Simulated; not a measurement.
# Sn4Sr2Cu2, a composed functional: a self-consistent calculation at fixed positions

Program: an electronic-structure code (development build), plane waves with its own PAW datasets. The cell matches entry 7221228 of the Crystallography Open Database, at 1.000 times its volume per atom.

## Input

Lengths are in Å, energies in eV and positions fractional. Keys for the starting density, mixing and convergence are left out.

```yaml
crystal:
  lattice:
    - [4.569912, 0.0, 0.0]
    - [2.284956, -9.774813, 0.0]
    - [0.0, 0.0, -4.519913]
  atoms:
    - { symbol: Sn, position: [0.042, 0.916, 0.75] }
    - { symbol: Sn, position: [0.958, 0.084, 0.25] }
    - { symbol: Sr, position: [0.391, 0.218, 0.75] }
    - { symbol: Sr, position: [0.609, 0.782, 0.25] }
    - { symbol: Sn, position: [0.751, 0.498, 0.75] }
    - { symbol: Sn, position: [0.249, 0.502, 0.25] }
    - { symbol: Cu, position: [0.174, 0.652, 0.75] }
    - { symbol: Cu, position: [0.826, 0.348, 0.25] }
kpoints:
  mp_grid: { grid: [3, 1, 3], shift: [0, 0, 0] }
magnetization:
  spin_polarized: false
scf:
  occupations: { method: fermi_dirac }
hamiltonian:
  pseudopotentials: { kind: paw }
  xc: { preset: r2scan0, exx: 0.069 }
basis:
  ecutwfc: 500
```

## Result

The hybrid ran on the mesh above. Its free energy and density were then corrected to a 4×2×4 mesh, by adding the change that an r2SCAN run showed between the two meshes.

- Free energy: -44529.5681 eV per cell, -5566.1960 eV per atom (its zero depends on the PAW datasets)
- Valence electrons: 114
- k-points at the start of the run: 4
- Spin: not polarised

Electrons near each atom are the smooth valence density's integral over a sphere (radii in Å: Sn 1.40, Sr 1.40, Cu 1.40). The spheres may overlap, only waves up to 11 Å⁻¹ are summed, and the values aren't ionic charges.

| Atom | Electrons |
|---|---|
| Sn 1 | 12.38 |
| Sn 2 | 12.38 |
| Sr 3 | 8.00 |
| Sr 4 | 8.00 |
| Sn 5 | 12.34 |
| Sn 6 | 12.34 |
| Cu 7 | 18.60 |
| Cu 8 | 18.60 |

Long-wave Fourier components of the smooth valence density, as its integral over the cell times exp(-iG·r), in electrons:

| h k l | d, Å | Re | Im |
|---|---|---|---|
| 0 1 0 | 9.775 | -21.3 | 0.00 |
| 0 2 0 | 4.887 | 8.81 | 0.00 |
| 1 0 0 | 4.450 | 25.8 | 0.00 |
| 1 1 0 | 4.450 | 25.8 | 0.00 |
| 0 1 1 | 4.103 | -24.7 | 0.00 |
| 0 1 -1 | 4.103 | 24.7 | 0.00 |
| 1 2 0 | 3.742 | -13.1 | 0.00 |
| 1 -1 0 | 3.742 | -13.1 | 0.00 |
| 0 2 1 | 3.318 | 16.8 | 0.00 |
| 0 2 -1 | 3.318 | -16.8 | 0.00 |
| 0 3 0 | 3.258 | 5.97 | 0.00 |
| 1 0 1 | 3.171 | 20.0 | 0.00 |
| 1 0 -1 | 3.171 | -20.0 | 0.00 |
| 1 1 1 | 3.171 | -20.0 | 0.00 |

This state isn't known to be the ground state.
